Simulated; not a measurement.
# Rh5B4La2, r2SCAN: a self-consistent calculation at fixed positions

Program: an electronic-structure code (development build), plane waves with its own PAW datasets. The cell is a slab in vacuum. It was generated, and needn't be a real material.

## Input

Lengths are in Å, energies in eV and positions fractional. Keys for the starting density, mixing and convergence are left out.

```yaml
crystal:
  lattice:
    - [5.550763, 0.0, 0.0]
    - [-2.835126, -5.065013, 0.0]
    - [0.0, 0.0, 17.416646]
  atoms:
    - { symbol: Rh, position: [0.942561, 0.484037, 0.119083] }
    - { symbol: Rh, position: [0.438583, 0.494593, 0.118942] }
    - { symbol: B, position: [0.245598, 0.671638, 0.047925] }
    - { symbol: B, position: [0.58255, 0.302253, 0.040211] }
    - { symbol: B, position: [0.162522, 0.329888, 0.201325] }
    - { symbol: B, position: [0.763786, 0.690023, 0.193494] }
    - { symbol: La, position: [0.95382, 0.001221, 0.041218] }
    - { symbol: La, position: [0.435737, 0.025119, 0.185719] }
    - { symbol: Rh, position: [0.446379, 0.517804, 0.274018] }
    - { symbol: Rh, position: [0.949266, 0.500942, 0.297619] }
    - { symbol: Rh, position: [0.910676, 0.001872, 0.288979] }
kpoints:
  mp_grid: { grid: [4, 4, 1], shift: [0.5, 0.0, 0.0] }
magnetization:
  spin_polarized: false
scf:
  occupations: { method: fermi_dirac }
  lower_state_search: "off"
hamiltonian:
  pseudopotentials: { kind: paw }
  xc: r2scan
basis:
  ecutwfc: 500
```

## Result

- Free energy: -45229.1686 eV per cell, -4111.7426 eV per atom (its zero depends on the PAW datasets)
- Energy extrapolated to zero smearing: -45229.0094 eV per cell
- Valence electrons: 119
- k-points at the start of the run: 8
- Spin: not polarised

Electrons near each atom are the smooth valence density's integral over a sphere (radii in Å: Rh 1.40, B 1.15, La 1.40). The spheres may overlap, only waves up to 11 Å⁻¹ are summed, and the values aren't ionic charges.

| Atom | Electrons |
|---|---|
| Rh 1 | 16.64 |
| Rh 2 | 16.87 |
| B 3 | 2.68 |
| B 4 | 2.46 |
| B 5 | 3.20 |
| B 6 | 2.85 |
| La 7 | 8.12 |
| La 8 | 8.20 |
| Rh 9 | 16.53 |
| Rh 10 | 15.97 |
| Rh 11 | 16.09 |

Long-wave Fourier components of the smooth valence density, as its integral over the cell times exp(-iG·r), in electrons:

| h k l | d, Å | Re | Im |
|---|---|---|---|
| 0 0 1 | 17.417 | 34.9 | -91.3 |
| 0 0 2 | 8.708 | -38.3 | -28.5 |
| 0 0 3 | 5.806 | 6.98 | 6.66 |
| 0 1 0 | 5.065 | -32.0 | -1.74 |
| 1 -1 0 | 4.892 | 12.0 | 8.37 |
| 0 1 1 | 4.864 | -11.3 | 24.5 |
| 0 1 -1 | 4.864 | -9.86 | -28.8 |
| 1 0 0 | 4.844 | 11.6 | 5.21 |
| 1 -1 1 | 4.710 | 9.19 | -10.4 |
| 1 -1 -1 | 4.710 | -6.12 | 8.37 |
| 1 0 1 | 4.667 | 2.11 | -10.6 |
| 1 0 -1 | 4.667 | -6.84 | 5.20 |
| 0 1 2 | 4.378 | 8.48 | 14.7 |
| 0 1 -2 | 4.378 | 13.8 | -16.8 |

This state isn't known to be the ground state.
